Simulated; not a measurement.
# Cs4P6, PBE: a self-consistent calculation at fixed positions

Program: an electronic-structure code (development build), plane waves with its own PAW datasets. The cell is strained, with displaced atoms. It was generated, and needn't be a real material.

## Input

Lengths are in Å, energies in eV and positions fractional. Keys for the starting density, mixing and convergence are left out.

```yaml
crystal:
  lattice:
    - [-5.145891, -0.096489, 4.865015]
    - [5.157364, -0.016158, 4.877137]
    - [0.066149, 7.52877, 4.781566]
  atoms:
    - { symbol: Cs, position: [0.746727, 0.256239, 0.505971] }
    - { symbol: Cs, position: [0.252962, 0.758647, 0.495362] }
    - { symbol: P, position: [0.132417, 0.119548, 0.13869] }
    - { symbol: P, position: [0.26883, 0.273757, 0.862479] }
    - { symbol: P, position: [0.876055, 0.873388, 0.860166] }
    - { symbol: P, position: [0.732097, 0.73317, 0.140664] }
    - { symbol: P, position: [0.862505, 0.846122, 0.283532] }
    - { symbol: P, position: [0.154532, 0.143932, 0.711792] }
    - { symbol: Cs, position: [0.720491, 0.289052, 0.002401] }
    - { symbol: Cs, position: [0.281321, 0.711368, 0.007669] }
kpoints:
  mp_grid: { grid: [3, 3, 3], shift: [0.5, 0.0, 0.5] }
magnetization:
  spin_polarized: false
scf:
  occupations: { method: fermi_dirac }
  lower_state_search: "off"
hamiltonian:
  pseudopotentials: { kind: paw }
  xc: pbe
basis:
  ecutwfc: 420
```

## Result

- Free energy: -27221.9600 eV per cell, -2722.1960 eV per atom (its zero depends on the PAW datasets)
- Energy extrapolated to zero smearing: -27221.9573 eV per cell
- Valence electrons: 66
- k-points at the start of the run: 14
- Spin: not polarised

Electrons near each atom are the smooth valence density's integral over a sphere (radii in Å: Cs 1.40, P 1.39). The spheres may overlap, only waves up to 11 Å⁻¹ are summed, and the values aren't ionic charges.

| Atom | Electrons |
|---|---|
| Cs 1 | 6.68 |
| Cs 2 | 6.68 |
| P 3 | 4.67 |
| P 4 | 4.70 |
| P 5 | 4.62 |
| P 6 | 4.74 |
| P 7 | 4.60 |
| P 8 | 4.52 |
| Cs 9 | 6.69 |
| Cs 10 | 6.70 |

Long-wave Fourier components of the smooth valence density, as its integral over the cell times exp(-iG·r), in electrons:

| h k l | d, Å | Re | Im |
|---|---|---|---|
| 0 0 1 | 7.583 | 9.27 | -0.46 |
| 1 0 0 | 6.476 | 6.89 | -0.41 |
| 0 1 0 | 6.436 | 6.50 | 0.31 |
| 0 1 1 | 6.405 | 7.51 | 0.14 |
| 1 0 1 | 6.340 | 6.90 | -0.15 |
| 1 -1 0 | 5.151 | -1.08 | -1.33 |
| 1 1 1 | 4.870 | -4.26 | 0.28 |
| 1 -1 -1 | 4.293 | 7.47 | 0.30 |
| 1 -1 1 | 4.230 | 6.87 | 0.70 |
| 1 0 -1 | 4.167 | -5.79 | 0.12 |
| 1 1 0 | 4.142 | 11.7 | -0.33 |
| 0 1 -1 | 4.128 | -7.55 | 0.02 |
| 0 1 2 | 4.104 | -6.84 | -0.56 |
| 1 0 2 | 4.059 | -6.02 | 0.24 |

This state isn't known to be the ground state.
